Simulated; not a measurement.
# Bi2K6, a composed functional: a self-consistent calculation at fixed positions

Program: an electronic-structure code (development build), plane waves with its own PAW datasets. The cell is strained, with displaced atoms. It was generated, and needn't be a real material.

## Input

Lengths are in Å, energies in eV and positions fractional. Keys for the starting density, mixing and convergence are left out.

```yaml
crystal:
  lattice:
    - [2.958464, 5.271047, 0.060247]
    - [-3.097031, 5.351048, 0.018931]
    - [0.073116, 0.080898, 10.99632]
  atoms:
    - { symbol: Bi, position: [0.326271, 0.332376, 0.248839] }
    - { symbol: Bi, position: [0.670238, 0.679819, 0.74827] }
    - { symbol: K, position: [0.008076, 0.994903, 0.248611] }
    - { symbol: K, position: [0.007235, 0.006878, 0.747439] }
    - { symbol: K, position: [0.346693, 0.338903, 0.584319] }
    - { symbol: K, position: [0.675181, 0.668601, 0.082164] }
    - { symbol: K, position: [0.337821, 0.332719, 0.918801] }
    - { symbol: K, position: [0.663111, 0.675172, 0.416442] }
kpoints:
  mp_grid: { grid: [4, 4, 2], shift: [0.0, 0.0, 0.5] }
magnetization:
  spin_polarized: false
scf:
  occupations: { method: fermi_dirac, width: 0.0728 }
  lower_state_search: "off"
hamiltonian:
  pseudopotentials: { kind: paw }
  xc: { exchange: { slater: 0.23, rpbe: 0.77 }, correlation: pbe }
basis:
  ecutwfc: 420
```

## Result

- Free energy: -33792.5821 eV per cell, -4224.0728 eV per atom (its zero depends on the PAW datasets)
- Energy extrapolated to zero smearing: -33792.5797 eV per cell
- Valence electrons: 84
- k-points at the start of the run: 16
- Spin: not polarised

Electrons near each atom are the smooth valence density's integral over a sphere (radii in Å: Bi 1.40, K 1.40). The spheres may overlap, only waves up to 11 Å⁻¹ are summed, and the values aren't ionic charges.

| Atom | Electrons |
|---|---|
| Bi 1 | 12.89 |
| Bi 2 | 12.89 |
| K 3 | 7.85 |
| K 4 | 7.85 |
| K 5 | 7.83 |
| K 6 | 7.83 |
| K 7 | 7.83 |
| K 8 | 7.83 |

Long-wave Fourier components of the smooth valence density, as the integral over the cell of the density times exp(-iG·r), in electrons:

| h k l | d, Å | Re | Im |
|---|---|---|---|
| 0 0 2 | 5.497 | -24.9 | -0.89 |
| 0 1 0 | 5.320 | -11.2 | 0.69 |
| 1 1 0 | 5.309 | -13.7 | 0.44 |
| 1 0 0 | 5.200 | -12.0 | -0.28 |
| 1 1 1 | 4.809 | 7.17 | 0.25 |
| 0 1 -1 | 4.797 | 8.25 | -0.95 |
| 0 1 1 | 4.780 | -8.43 | 0.06 |
| 1 1 -1 | 4.753 | -8.56 | -0.08 |
| 1 0 1 | 4.736 | -8.33 | -0.81 |
| 1 0 -1 | 4.666 | 9.37 | 0.45 |
| 1 1 2 | 3.848 | -6.49 | 0.34 |
| 0 1 -2 | 3.832 | -8.92 | -0.41 |
| 1 0 2 | 3.814 | -8.83 | 0.70 |
| 0 1 2 | 3.814 | -9.07 | 0.12 |

This state isn't known to be the ground state.
